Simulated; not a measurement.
# Cl12B4, r2SCAN: a self-consistent calculation at fixed positions

Program: an electronic-structure code (development build), plane waves with its own PAW datasets. The cell is a known structure type with other elements put in, at an estimated volume. It was generated, and needn't be a real material.

## Input

Lengths are in Å, energies in eV and positions fractional. Keys for the starting density, mixing and convergence are left out.

```yaml
crystal:
  lattice:
    - [9.365941, 0.0, 0.0]
    - [0.0, 11.10674, 0.0]
    - [0.0, 0.0, 3.967999]
  atoms:
    - { symbol: Cl, position: [0.4831, 0.1318, 0.7389] }
    - { symbol: Cl, position: [0.0169, 0.8682, 0.2389] }
    - { symbol: Cl, position: [0.9831, 0.3682, 0.2611] }
    - { symbol: Cl, position: [0.5169, 0.6318, 0.7611] }
    - { symbol: B, position: [0.3047, 0.2129, 0.0085] }
    - { symbol: B, position: [0.1953, 0.7871, 0.5085] }
    - { symbol: B, position: [0.8047, 0.2871, 0.9915] }
    - { symbol: B, position: [0.6953, 0.7129, 0.4915] }
    - { symbol: Cl, position: [0.1387, 0.1198, 0.7396] }
    - { symbol: Cl, position: [0.3613, 0.8802, 0.2396] }
    - { symbol: Cl, position: [0.6387, 0.3802, 0.2604] }
    - { symbol: Cl, position: [0.8613, 0.6198, 0.7604] }
    - { symbol: Cl, position: [0.3022, 0.3799, 0.7357] }
    - { symbol: Cl, position: [0.1978, 0.6201, 0.2357] }
    - { symbol: Cl, position: [0.8022, 0.1201, 0.2643] }
    - { symbol: Cl, position: [0.6978, 0.8799, 0.7643] }
kpoints:
  mp_grid: { grid: [2, 2, 5], shift: [0.0, 0.5, 0.0] }
magnetization:
  spin_polarized: false
scf:
  occupations: { method: fermi_dirac, width: 0.0919 }
  lower_state_search: "off"
hamiltonian:
  pseudopotentials: { kind: paw }
  xc: r2scan
basis:
  ecutwfc: 500
```

## Result

- Free energy: -13625.2804 eV per cell, -851.5800 eV per atom (its zero depends on the PAW datasets)
- Energy extrapolated to zero smearing: -13625.2501 eV per cell
- Valence electrons: 96
- k-points at the start of the run: 6
- Spin: not polarised

Electrons near each atom are the smooth valence density's integral over a sphere (radii in Å: Cl 1.28, B 1.15). The spheres may overlap, only waves up to 11 Å⁻¹ are summed, and the values aren't ionic charges.

| Atom | Electrons |
|---|---|
| Cl 1 | 6.05 |
| Cl 2 | 6.05 |
| Cl 3 | 6.05 |
| Cl 4 | 6.05 |
| B 5 | 2.00 |
| B 6 | 2.00 |
| B 7 | 2.00 |
| B 8 | 2.00 |
| Cl 9 | 6.06 |
| Cl 10 | 6.06 |
| Cl 11 | 6.06 |
| Cl 12 | 6.06 |
| Cl 13 | 6.06 |
| Cl 14 | 6.06 |
| Cl 15 | 6.06 |
| Cl 16 | 6.06 |

Long-wave Fourier components of the smooth valence density, as its integral over the cell times exp(-iG·r), in electrons:

| h k l | d, Å | Re | Im |
|---|---|---|---|
| 1 1 0 | 7.160 | 0.00 | -0.67 |
| 1 -1 0 | 7.160 | 0.00 | -0.67 |
| 0 2 0 | 5.553 | -6.46 | 0.00 |
| 1 2 0 | 4.777 | 0.00 | 1.68 |
| 1 -2 0 | 4.777 | 0.00 | -1.68 |
| 2 0 0 | 4.683 | -5.12 | 0.00 |
| 2 1 0 | 4.315 | 2.02 | 0.00 |
| 2 -1 0 | 4.315 | -2.02 | 0.00 |
| 0 1 1 | 3.737 | 0.00 | -2.96 |
| 0 1 -1 | 3.737 | 0.00 | -2.96 |
| 1 0 1 | 3.654 | 0.00 | -11.8 |
| 1 0 -1 | 3.654 | 0.00 | 11.8 |
| 2 2 0 | 3.580 | 1.04 | 0.00 |
| 2 -2 0 | 3.580 | 1.04 | 0.00 |

This state isn't known to be the ground state.
